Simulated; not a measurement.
# Zr2Ge2Te8, a composed functional: a self-consistent calculation at fixed positions

Program: an electronic-structure code (development build), plane waves with its own PAW datasets. The cell is disordered. It was generated, and needn't be a real material.

## Input

Lengths are in Å, energies in eV and positions fractional. Keys for the starting density, mixing and convergence are left out.

```yaml
crystal:
  lattice:
    - [6.551004, 0.838882, 0.305803]
    - [0.167472, 8.15016, -1.000748]
    - [0.40093, 0.672102, 7.325972]
  atoms:
    - { symbol: Zr, position: [0.136299, 0.116758, 0.460652] }
    - { symbol: Zr, position: [0.431674, 0.613577, 0.993585] }
    - { symbol: Ge, position: [0.666653, 0.109645, 0.34866] }
    - { symbol: Ge, position: [0.76479, 0.435426, 0.533853] }
    - { symbol: Te, position: [0.975638, 0.791939, 0.257235] }
    - { symbol: Te, position: [0.507882, 0.778867, 0.394321] }
    - { symbol: Te, position: [0.201637, 0.523374, 0.488773] }
    - { symbol: Te, position: [0.944019, 0.644684, 0.865169] }
    - { symbol: Te, position: [0.247476, 0.016434, 0.999585] }
    - { symbol: Te, position: [0.671105, 0.935569, 0.726558] }
    - { symbol: Te, position: [0.424445, 0.278449, 0.745451] }
    - { symbol: Te, position: [0.963942, 0.350137, 0.119793] }
kpoints:
  mp_grid: { grid: [3, 3, 3], shift: [0.5, 0.0, 0.5] }
magnetization:
  spin_polarized: false
scf:
  occupations: { method: cold, width: 0.2683 }
  lower_state_search: "off"
hamiltonian:
  pseudopotentials: { kind: paw }
  xc: { exchange: r2scan, correlation: pbe }
basis:
  ecutwfc: 500
```

## Result

- Free energy: -72943.2112 eV per cell, -6078.6009 eV per atom (its zero depends on the PAW datasets)
- Energy extrapolated to zero smearing: -72943.2091 eV per cell
- Valence electrons: 180
- k-points at the start of the run: 14
- Spin: not polarised

Electrons near each atom are the smooth valence density's integral over a sphere (radii in Å: Zr 1.40, Ge 1.40, Te 1.40). The spheres may overlap, only waves up to 11 Å⁻¹ are summed, and the values aren't ionic charges.

| Atom | Electrons |
|---|---|
| Zr 1 | 9.58 |
| Zr 2 | 9.59 |
| Ge 3 | 12.48 |
| Ge 4 | 12.48 |
| Te 5 | 13.98 |
| Te 6 | 13.99 |
| Te 7 | 13.98 |
| Te 8 | 13.97 |
| Te 9 | 13.97 |
| Te 10 | 14.00 |
| Te 11 | 14.02 |
| Te 12 | 13.99 |

Long-wave Fourier components of the smooth valence density, as its integral over the cell times exp(-iG·r), in electrons:

| h k l | d, Å | Re | Im |
|---|---|---|---|
| 0 1 0 | 8.123 | -2.23 | 6.55 |
| 0 0 1 | 7.314 | -14.2 | -4.65 |
| 1 0 0 | 6.501 | 4.35 | 1.42 |
| 0 1 -1 | 5.564 | -3.19 | 12.7 |
| 1 1 0 | 5.477 | -21.2 | 4.46 |
| 0 1 1 | 5.315 | 10.1 | -1.37 |
| 1 0 1 | 5.168 | 12.4 | -31.5 |
| 1 -1 0 | 4.751 | -12.2 | -0.75 |
| 1 0 -1 | 4.600 | 13.6 | 5.64 |
| 1 1 1 | 4.533 | -19.2 | -28.7 |
| 1 1 -1 | 4.249 | 13.6 | 6.17 |
| 1 -1 1 | 4.206 | 19.0 | -7.27 |
| 0 2 0 | 4.061 | 3.74 | -1.34 |
| 1 -1 -1 | 3.795 | -7.23 | -29.2 |

This state isn't known to be the ground state.
